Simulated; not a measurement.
# Re2Ag2O8, r2SCAN: a self-consistent calculation at fixed positions

Program: an electronic-structure code (development build), plane waves with its own PAW datasets. The cell matches entry 2008824 of the Crystallography Open Database, at 1.041 times its volume per atom.

## Input

Lengths are in Å, energies in eV and positions fractional. Keys for the starting density, mixing and convergence are left out.

```yaml
crystal:
  lattice:
    - [0.0, 5.444899, 0.0]
    - [5.444899, 0.0, 0.0]
    - [2.72245, 2.72245, -5.976173]
  atoms:
    - { symbol: Re, position: [0.375, 0.125, 0.75] }
    - { symbol: Re, position: [0.625, 0.875, 0.25] }
    - { symbol: Ag, position: [0.125, 0.375, 0.25] }
    - { symbol: Ag, position: [0.875, 0.625, 0.75] }
    - { symbol: O, position: [0.42408, 0.27248, 0.91624] }
    - { symbol: O, position: [0.77248, 0.65968, 0.41624] }
    - { symbol: O, position: [0.15968, 0.81128, 0.91624] }
    - { symbol: O, position: [0.31128, 0.92408, 0.41624] }
    - { symbol: O, position: [0.57592, 0.72752, 0.08376] }
    - { symbol: O, position: [0.22752, 0.34032, 0.58376] }
    - { symbol: O, position: [0.84032, 0.18872, 0.08376] }
    - { symbol: O, position: [0.68872, 0.07592, 0.58376] }
kpoints:
  mp_grid: { grid: [4, 4, 3], shift: [0.5, 0.5, 0.5] }
magnetization:
  spin_polarized: false
scf:
  occupations: { method: fermi_dirac, width: 0.0106 }
  lower_state_search: "off"
hamiltonian:
  pseudopotentials: { kind: paw }
  xc: r2scan
basis:
  ecutwfc: 500
```

## Result

- Free energy: -41514.2001 eV per cell, -3459.5167 eV per atom (its zero depends on the PAW datasets)
- Energy extrapolated to zero smearing: -41514.2001 eV per cell
- Valence electrons: 116
- k-points at the start of the run: 24
- Spin: not polarised

Electrons near each atom are the smooth valence density's integral over a sphere (radii in Å: Re 1.40, Ag 1.40, O 0.95). The spheres may overlap, only waves up to 11 Å⁻¹ are summed, and the values aren't ionic charges.

| Atom | Electrons |
|---|---|
| Re 1 | 15.34 |
| Re 2 | 15.34 |
| Ag 3 | 17.73 |
| Ag 4 | 17.73 |
| O 5 | 5.73 |
| O 6 | 5.73 |
| O 7 | 5.73 |
| O 8 | 5.73 |
| O 9 | 5.73 |
| O 10 | 5.73 |
| O 11 | 5.73 |
| O 12 | 5.73 |

Long-wave Fourier components of the smooth valence density, as its integral over the cell times exp(-iG·r), in electrons:

| h k l | d, Å | Re | Im |
|---|---|---|---|
| 0 1 0 | 4.955 | -0.33 | 0.00 |
| 0 1 1 | 4.955 | -0.33 | 0.00 |
| 1 0 0 | 4.955 | 0.33 | 0.00 |
| 1 0 1 | 4.955 | -0.33 | 0.00 |
| 1 1 0 | 3.237 | -45.2 | 0.00 |
| 1 -1 1 | 3.237 | 45.2 | 0.00 |
| 1 -1 -1 | 3.237 | -45.2 | 0.00 |
| 1 1 2 | 3.237 | 45.2 | 0.00 |
| 0 1 2 | 3.215 | -0.53 | 0.00 |
| 0 1 -1 | 3.215 | -0.53 | 0.00 |
| 1 0 2 | 3.215 | 0.53 | 0.00 |
| 1 0 -1 | 3.215 | -0.53 | 0.00 |
| 0 0 2 | 2.988 | -23.7 | 0.00 |
| 0 2 1 | 2.722 | 20.4 | 0.00 |

This state isn't known to be the ground state.
